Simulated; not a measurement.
# Ge4Lu4Mg2, revPBE: a self-consistent calculation at fixed positions

Program: an electronic-structure code (development build), plane waves with its own PAW datasets. The cell is a slab in vacuum. It was generated, and needn't be a real material.

## Input

Lengths are in Å, energies in eV and positions fractional. Keys for the starting density, mixing and convergence are left out.

```yaml
crystal:
  lattice:
    - [7.338367, 0.0, 0.0]
    - [0.038893, -8.474257, 0.0]
    - [0.0, 0.0, 20.33121811]
  atoms:
    - { symbol: Ge, position: [0.389932, 0.139687, 0.43407843] }
    - { symbol: Ge, position: [0.11588, 0.770813, 0.51880149] }
    - { symbol: Ge, position: [0.632564, 0.97731, 0.47394877] }
    - { symbol: Ge, position: [0.870366, 0.600961, 0.56660763] }
    - { symbol: Lu, position: [0.1776, 0.443149, 0.4870348] }
    - { symbol: Lu, position: [0.323071, 0.070724, 0.58192372] }
    - { symbol: Lu, position: [0.815358, 0.692178, 0.41807628] }
    - { symbol: Lu, position: [0.693798, 0.32384, 0.50895433] }
    - { symbol: Mg, position: [0.992752, 0.079628, 0.4530721] }
    - { symbol: Mg, position: [0.498085, 0.713164, 0.53706533] }
kpoints:
  mp_grid: { grid: [3, 2, 1], shift: [0.5, 0.5, 0.0] }
magnetization:
  spin_polarized: false
scf:
  occupations: { method: fermi_dirac, width: 0.0175 }
  lower_state_search: "off"
hamiltonian:
  pseudopotentials: { kind: paw }
  xc: revpbe
efield:
  axis: 3
  dipole_correction: true
basis:
  ecutwfc: 420
```

## Result

- Free energy: -80008.0694 eV per cell, -8000.8069 eV per atom (its zero depends on the PAW datasets)
- Energy extrapolated to zero smearing: -80008.0620 eV per cell
- Valence electrons: 176
- k-points at the start of the run: 3
- Spin: not polarised

Electrons near each atom are the smooth valence density's integral over a sphere (radii in Å: Ge 1.40, Lu 1.40, Mg 1.40). The spheres may overlap, only waves up to 11 Å⁻¹ are summed, and the values aren't ionic charges.

| Atom | Electrons |
|---|---|
| Ge 1 | 12.82 |
| Ge 2 | 12.87 |
| Ge 3 | 12.95 |
| Ge 4 | 12.82 |
| Lu 5 | 22.68 |
| Lu 6 | 22.63 |
| Lu 7 | 22.67 |
| Lu 8 | 22.70 |
| Mg 9 | 8.78 |
| Mg 10 | 8.79 |

Long-wave Fourier components of the smooth valence density, as its integral over the cell times exp(-iG·r), in electrons:

| h k l | d, Å | Re | Im |
|---|---|---|---|
| 0 0 1 | 20.331 | -164 | -1.78 |
| 0 0 2 | 10.166 | 133 | 3.33 |
| 0 1 0 | 8.474 | -1.04 | -0.10 |
| 0 1 1 | 7.822 | 6.78 | 4.35 |
| 0 1 -1 | 7.822 | -1.20 | -1.39 |
| 1 0 0 | 7.338 | 1.01 | 3.86 |
| 1 0 1 | 6.902 | 11.7 | -8.70 |
| 1 0 -1 | 6.902 | -13.9 | 1.51 |
| 0 0 3 | 6.777 | -90.4 | -4.45 |
| 0 1 2 | 6.509 | -13.0 | -8.85 |
| 0 1 -2 | 6.509 | -2.05 | -1.50 |
| 1 0 2 | 5.950 | -19.8 | 11.5 |
| 1 0 -2 | 5.950 | 22.4 | -5.74 |
| 1 1 0 | 5.560 | -47.5 | 4.00 |

This state isn't known to be the ground state.
